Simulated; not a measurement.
# CuVSb2, PBE0: a self-consistent calculation at fixed positions

Program: an electronic-structure code (development build), plane waves with its own PAW datasets. The cell is a known structure type with other elements put in, then strained and with its atoms displaced. It was generated, and needn't be a real material.

## Input

Lengths are in Å, energies in eV and positions fractional. Keys for the starting density, mixing and convergence are left out.

```yaml
crystal:
  lattice:
    - [4.111946, 0.006794, 0.001146]
    - [-2.050089, 3.578116, -0.000869]
    - [0.001454, -0.000433, 5.242144]
  atoms:
    - { symbol: Cu, position: [0.994335, 0.003731, 0.003296], spin: 1.0 }
    - { symbol: V, position: [0.001749, 0.98703, 0.509365], spin: 2.0 }
    - { symbol: Sb, position: [0.333116, 0.664115, 0.267212] }
    - { symbol: Sb, position: [0.671523, 0.330163, 0.735238] }
kpoints:
  mp_grid: { grid: [5, 5, 4], shift: [0, 0, 0] }
magnetization:
  spin_polarized: true
scf:
  occupations: { method: fermi_dirac }
hamiltonian:
  pseudopotentials: { kind: paw }
  xc: pbe0
basis:
  ecutwfc: 420
```

## Result

- Free energy: -22511.3923 eV per cell, -5627.8481 eV per atom (its zero depends on the PAW datasets)
- Energy extrapolated to zero smearing: -22511.3849 eV per cell
- Valence electrons: 62
- k-points at the start of the run: 51
- Spin: collinear
- Total spin moment of the cell: about 2.5 μB

Electrons near each atom are the smooth valence density's integral over a sphere (radii in Å: Cu 1.40, V 1.40, Sb 1.40). The spheres may overlap, only waves up to 11 Å⁻¹ are summed, and the values aren't ionic charges. The spin moments are the program's own, from other spheres that don't overlap.

| Atom | Electrons | Spin moment, μB |
|---|---|---|
| Cu 1 | 18.70 | 0.01 |
| V 2 | 12.44 | 2.19 |
| Sb 3 | 13.21 | -0.04 |
| Sb 4 | 13.22 | -0.05 |

Long-wave Fourier components of the smooth valence density, as its integral over the cell times exp(-iG·r), in electrons:

| h k l | d, Å | Re | Im |
|---|---|---|---|
| 0 0 1 | 5.242 | 3.73 | 0.32 |
| 0 1 0 | 3.582 | 14.9 | 0.23 |
| 1 0 0 | 3.571 | 15.2 | 0.59 |
| 1 -1 0 | 3.561 | 14.5 | 0.40 |
| 0 1 -1 | 2.957 | -7.86 | -1.57 |
| 0 1 1 | 2.957 | 22.2 | -0.67 |
| 1 0 1 | 2.952 | -8.05 | 1.11 |
| 1 0 -1 | 2.951 | 22.2 | 0.30 |
| 1 -1 1 | 2.946 | 22.1 | 1.19 |
| 1 -1 -1 | 2.945 | -7.73 | 1.79 |
| 0 0 2 | 2.621 | 5.57 | -1.22 |
| 0 1 -2 | 2.115 | 26.2 | 1.70 |
| 0 1 2 | 2.115 | 21.9 | -0.96 |
| 1 0 2 | 2.113 | 26.1 | -1.10 |

This state isn't known to be the ground state.
